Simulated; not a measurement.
# Ru2HoGe2, PBE: a self-consistent calculation at fixed positions

Program: an electronic-structure code (development build), plane waves with its own PAW datasets. The cell is a known structure type with other elements put in, then strained and with its atoms displaced. It was generated, and needn't be a real material.

## Input

Lengths are in Å, energies in eV and positions fractional. Keys for the starting density, mixing and convergence are left out.

```yaml
crystal:
  lattice:
    - [0.049521, 4.18368, -0.0018]
    - [4.184665, 0.049521, 0.015865]
    - [2.098528, 2.118707, -4.95111]
  atoms:
    - { symbol: Ru, position: [0.65631, 0.283892, 0.531782] }
    - { symbol: Ru, position: [0.197311, 0.71284, 0.534863] }
    - { symbol: Ho, position: [0.995786, 0.034392, 0.970008] }
    - { symbol: Ge, position: [0.345815, 0.320685, 0.300901] }
    - { symbol: Ge, position: [0.604742, 0.645905, 0.754358] }
kpoints:
  mp_grid: { grid: [5, 5, 4], shift: [0.5, 0.0, 0.5] }
magnetization:
  spin_polarized: false
scf:
  occupations: { method: fermi_dirac }
  lower_state_search: "off"
hamiltonian:
  pseudopotentials: { kind: paw }
  xc: pbe
basis:
  ecutwfc: 420
```

## Result

- Free energy: -31665.7235 eV per cell, -6333.1447 eV per atom (its zero depends on the PAW datasets)
- Energy extrapolated to zero smearing: -31665.3539 eV per cell
- Valence electrons: 81
- k-points at the start of the run: 50
- Spin: not polarised

Electrons near each atom are the smooth valence density's integral over a sphere (radii in Å: Ru 1.40, Ho 1.40, Ge 1.40). The spheres may overlap, only waves up to 11 Å⁻¹ are summed, and the values aren't ionic charges.

| Atom | Electrons |
|---|---|
| Ru 1 | 15.65 |
| Ru 2 | 15.57 |
| Ho 3 | 18.99 |
| Ge 4 | 13.70 |
| Ge 5 | 13.70 |

Long-wave Fourier components of the smooth valence density, as the integral over the cell of the density times exp(-iG·r), in electrons:

| h k l | d, Å | Re | Im |
|---|---|---|---|
| 0 0 1 | 4.958 | -12.2 | 9.38 |
| 0 1 0 | 3.865 | -1.23 | -4.64 |
| 1 0 1 | 3.855 | 4.95 | 4.40 |
| 1 0 0 | 3.853 | -1.87 | -3.27 |
| 0 1 1 | 3.844 | 3.78 | -0.26 |
| 1 1 1 | 2.994 | 14.0 | -3.39 |
| 1 -1 0 | 2.924 | 15.6 | -3.65 |
| 0 1 -1 | 2.603 | 30.7 | 0.55 |
| 1 0 2 | 2.595 | 23.8 | 1.75 |
| 1 0 -1 | 2.592 | 27.3 | 3.96 |
| 0 1 2 | 2.584 | 21.7 | 0.12 |
| 1 1 0 | 2.568 | 22.0 | 4.03 |
| 1 1 2 | 2.557 | 27.6 | 3.13 |
| 1 -1 1 | 2.525 | 19.5 | 9.34 |

This state isn't known to be the ground state. Spin polarisation was switched off, and a magnetic state may lie much lower.
